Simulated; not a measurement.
# O10La3Au2, PBE: a self-consistent calculation at fixed positions

Program: an electronic-structure code (development build), plane waves with its own PAW datasets. The cell is a known structure type with other elements put in, at an estimated volume. It was generated, and needn't be a real material.

## Input

Lengths are in Å, energies in eV and positions fractional. Keys for the starting density, mixing and convergence are left out.

```yaml
crystal:
  lattice:
    - [3.989732, 3.972058, 0.0]
    - [3.989732, -3.972058, 0.0]
    - [3.086712, 0.0, -6.488906]
  atoms:
    - { symbol: O, position: [0.6754, 0.6754, 0.5267] }
    - { symbol: O, position: [0.3246, 0.3246, 0.4733] }
    - { symbol: O, position: [0.9037, 0.9037, 0.7189] }
    - { symbol: O, position: [0.0963, 0.0963, 0.2811] }
    - { symbol: La, position: [0.25651, 0.74349, 0.5] }
    - { symbol: La, position: [0.74349, 0.25651, 0.5] }
    - { symbol: O, position: [0.4013, 0.8717, 0.7878] }
    - { symbol: O, position: [0.1283, 0.5987, 0.2122] }
    - { symbol: O, position: [0.5987, 0.1283, 0.2122] }
    - { symbol: O, position: [0.8717, 0.4013, 0.7878] }
    - { symbol: La, position: [0.0, 0.0, 0.0] }
    - { symbol: Au, position: [0.63546, 0.63546, 0.82572] }
    - { symbol: Au, position: [0.36454, 0.36454, 0.17428] }
    - { symbol: O, position: [0.6455, 0.6455, 0.0978] }
    - { symbol: O, position: [0.3545, 0.3545, 0.9022] }
kpoints:
  mp_grid: { grid: [4, 4, 3], shift: [0.0, 0.0, 0.5] }
magnetization:
  spin_polarized: false
scf:
  occupations: { method: fermi_dirac }
  lower_state_search: "off"
hamiltonian:
  pseudopotentials: { kind: paw }
  xc: pbe
basis:
  ecutwfc: 420
```

## Result

- Free energy: -50721.3683 eV per cell, -3381.4246 eV per atom (its zero depends on the PAW datasets)
- Energy extrapolated to zero smearing: -50721.2624 eV per cell
- Valence electrons: 131
- k-points at the start of the run: 17
- Spin: not polarised

Electrons near each atom are the smooth valence density's integral over a sphere (radii in Å: O 0.95, La 1.40, Au 1.40). The spheres may overlap, only waves up to 11 Å⁻¹ are summed, and the values aren't ionic charges.

| Atom | Electrons |
|---|---|
| O 1 | 5.62 |
| O 2 | 5.62 |
| O 3 | 5.71 |
| O 4 | 5.71 |
| La 5 | 8.16 |
| La 6 | 8.16 |
| O 7 | 5.67 |
| O 8 | 5.67 |
| O 9 | 5.67 |
| O 10 | 5.67 |
| La 11 | 8.13 |
| Au 12 | 18.91 |
| Au 13 | 18.91 |
| O 14 | 5.62 |
| O 15 | 5.62 |

Long-wave Fourier components of the smooth valence density, as its integral over the cell times exp(-iG·r), in electrons:

| h k l | d, Å | Re | Im |
|---|---|---|---|
| 0 0 1 | 6.489 | 8.02 | 0.00 |
| 0 1 0 | 5.337 | -17.8 | 0.00 |
| 1 0 0 | 5.337 | -17.8 | 0.00 |
| 0 1 1 | 4.970 | -28.9 | 0.00 |
| 1 0 1 | 4.970 | -28.9 | 0.00 |
| 1 -1 0 | 3.972 | 32.2 | 0.00 |
| 1 1 1 | 3.952 | 25.3 | 0.00 |
| 1 1 0 | 3.603 | 4.69 | 0.00 |
| 1 0 -1 | 3.598 | 16.8 | 0.00 |
| 0 1 -1 | 3.598 | 16.8 | 0.00 |
| 1 -1 1 | 3.388 | 17.9 | 0.00 |
| 1 -1 -1 | 3.388 | 17.9 | 0.00 |
| 0 1 2 | 3.273 | -2.32 | 0.00 |
| 1 0 2 | 3.273 | -2.32 | 0.00 |

This state isn't known to be the ground state.
